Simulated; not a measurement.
# NbTaBr4Se4, RPBE: a self-consistent calculation at fixed positions

Program: an electronic-structure code (development build), plane waves with its own PAW datasets. The cell is a crystal's, with a point defect. It was generated, and needn't be a real material.

## Input

Lengths are in Å, energies in eV and positions fractional. Keys for the starting density, mixing and convergence are left out.

```yaml
crystal:
  lattice:
    - [6.814372, 0.007053, -7.4e-05]
    - [3.401005, -5.960373, 0.002323]
    - [2.692978, 0.005446, -6.720322]
  atoms:
    - { symbol: Nb, position: [0.104704, 0.726306, 0.019437] }
    - { symbol: Ta, position: [0.876944, 0.256997, 0.011769] }
    - { symbol: Br, position: [0.987861, 0.590348, 0.768125] }
    - { symbol: Br, position: [0.444477, 0.583791, 0.236655] }
    - { symbol: Br, position: [0.02716, 0.412592, 0.217185] }
    - { symbol: Br, position: [0.569502, 0.447589, 0.755917] }
    - { symbol: Se, position: [0.82815, 0.006726, 0.337001] }
    - { symbol: Se, position: [0.11387, 0.027721, 0.670168] }
    - { symbol: Se, position: [0.655503, 0.98025, 0.148537] }
    - { symbol: Se, position: [0.340841, 0.002729, 0.854876] }
kpoints:
  mp_grid: { grid: [3, 3, 3], shift: [0.0, 0.0, 0.0] }
magnetization:
  spin_polarized: false
scf:
  occupations: { method: tetrahedron }
  lower_state_search: "off"
hamiltonian:
  pseudopotentials: { kind: paw }
  xc: rpbe
basis:
  ecutwfc: 420
```

## Result

- Free energy: -47568.3180 eV per cell, -4756.8318 eV per atom (its zero depends on the PAW datasets)
- Valence electrons: 118
- k-points at the start of the run: 14
- Spin: not polarised

Electrons near each atom are the smooth valence density's integral over a sphere (radii in Å: Nb 1.40, Ta 1.40, Br 1.40, Se 1.40). The spheres may overlap, only waves up to 11 Å⁻¹ are summed, and the values aren't ionic charges.

| Atom | Electrons |
|---|---|
| Nb 1 | 11.20 |
| Ta 2 | 10.97 |
| Br 3 | 6.10 |
| Br 4 | 6.09 |
| Br 5 | 6.19 |
| Br 6 | 6.06 |
| Se 7 | 15.19 |
| Se 8 | 14.99 |
| Se 9 | 15.21 |
| Se 10 | 15.02 |

Long-wave Fourier components of the smooth valence density, as its integral over the cell times exp(-iG·r), in electrons:

| h k l | d, Å | Re | Im |
|---|---|---|---|
| 0 0 1 | 6.720 | 27.6 | -1.84 |
| 0 1 0 | 5.964 | 35.0 | -0.45 |
| 1 0 0 | 5.592 | 18.0 | 3.74 |
| 1 1 0 | 5.585 | 11.9 | 0.53 |
| 1 0 1 | 5.227 | 29.9 | 1.02 |
| 1 1 1 | 5.218 | 25.7 | 1.28 |
| 0 1 -1 | 4.462 | -3.04 | 2.37 |
| 0 1 1 | 4.459 | 1.90 | 1.94 |
| 1 0 -1 | 3.736 | -30.7 | -3.99 |
| 1 1 -1 | 3.735 | -36.7 | -2.47 |
| 1 0 2 | 3.420 | 9.57 | -5.40 |
| 1 1 2 | 3.417 | 5.97 | 0.49 |
| 2 1 1 | 3.388 | 8.60 | 5.55 |
| 1 -1 0 | 3.369 | -7.40 | 5.15 |

This state isn't known to be the ground state.
